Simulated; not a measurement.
# IrLiGa2, PBE: a self-consistent calculation at fixed positions

Program: an electronic-structure code (development build), plane waves with its own PAW datasets. The cell is strained, with displaced atoms. It was generated, and needn't be a real material.

## Input

Lengths are in Å, energies in eV and positions fractional. Keys for the starting density, mixing and convergence are left out.

```yaml
crystal:
  lattice:
    - [0.004592, 3.014179, 3.013282]
    - [3.011948, 0.015992, 3.001882]
    - [3.031223, 3.022055, -0.003283]
  atoms:
    - { symbol: Ir, position: [0.981459, 0.960503, 0.078885] }
    - { symbol: Li, position: [0.508392, 0.465883, 0.554994] }
    - { symbol: Ga, position: [0.230619, 0.1655, 0.300724] }
    - { symbol: Ga, position: [0.663887, 0.746154, 0.845345] }
kpoints:
  mp_grid: { grid: [5, 5, 5], shift: [0.5, 0.5, 0.5] }
magnetization:
  spin_polarized: false
scf:
  occupations: { method: fermi_dirac }
  lower_state_search: "off"
hamiltonian:
  pseudopotentials: { kind: paw }
  xc: pbe
basis:
  ecutwfc: 420
```

## Result

- Free energy: -19707.3854 eV per cell, -4926.8464 eV per atom (its zero depends on the PAW datasets)
- Energy extrapolated to zero smearing: -19707.3607 eV per cell
- Valence electrons: 46
- k-points at the start of the run: 63
- Spin: not polarised

Electrons near each atom are the smooth valence density's integral over a sphere (radii in Å: Ir 1.40, Li 1.40, Ga 1.40). The spheres may overlap, only waves up to 11 Å⁻¹ are summed, and the values aren't ionic charges.

| Atom | Electrons |
|---|---|
| Ir 1 | 16.23 |
| Li 2 | 3.20 |
| Ga 3 | 12.42 |
| Ga 4 | 12.40 |

Long-wave Fourier components of the smooth valence density, as its integral over the cell times exp(-iG·r), in electrons:

| h k l | d, Å | Re | Im |
|---|---|---|---|
| 0 0 1 | 3.491 | 10.6 | -5.96 |
| 1 1 1 | 3.486 | 5.75 | -1.68 |
| 1 0 0 | 3.478 | 5.43 | 0.09 |
| 0 1 0 | 3.461 | 13.7 | 3.70 |
| 0 1 1 | 3.019 | -4.91 | 0.32 |
| 1 0 1 | 3.010 | -6.96 | -2.17 |
| 1 1 0 | 3.009 | -3.66 | -6.56 |
| 1 1 2 | 2.140 | 19.6 | -8.67 |
| 1 0 -1 | 2.137 | 16.2 | 13.8 |
| 2 1 1 | 2.131 | 20.6 | 6.25 |
| 1 2 1 | 2.126 | 19.7 | 6.22 |
| 0 1 -1 | 2.125 | 16.6 | 14.8 |
| 1 -1 0 | 2.123 | 20.6 | -0.53 |
| 0 1 2 | 1.825 | -3.06 | 1.38 |

This state isn't known to be the ground state.
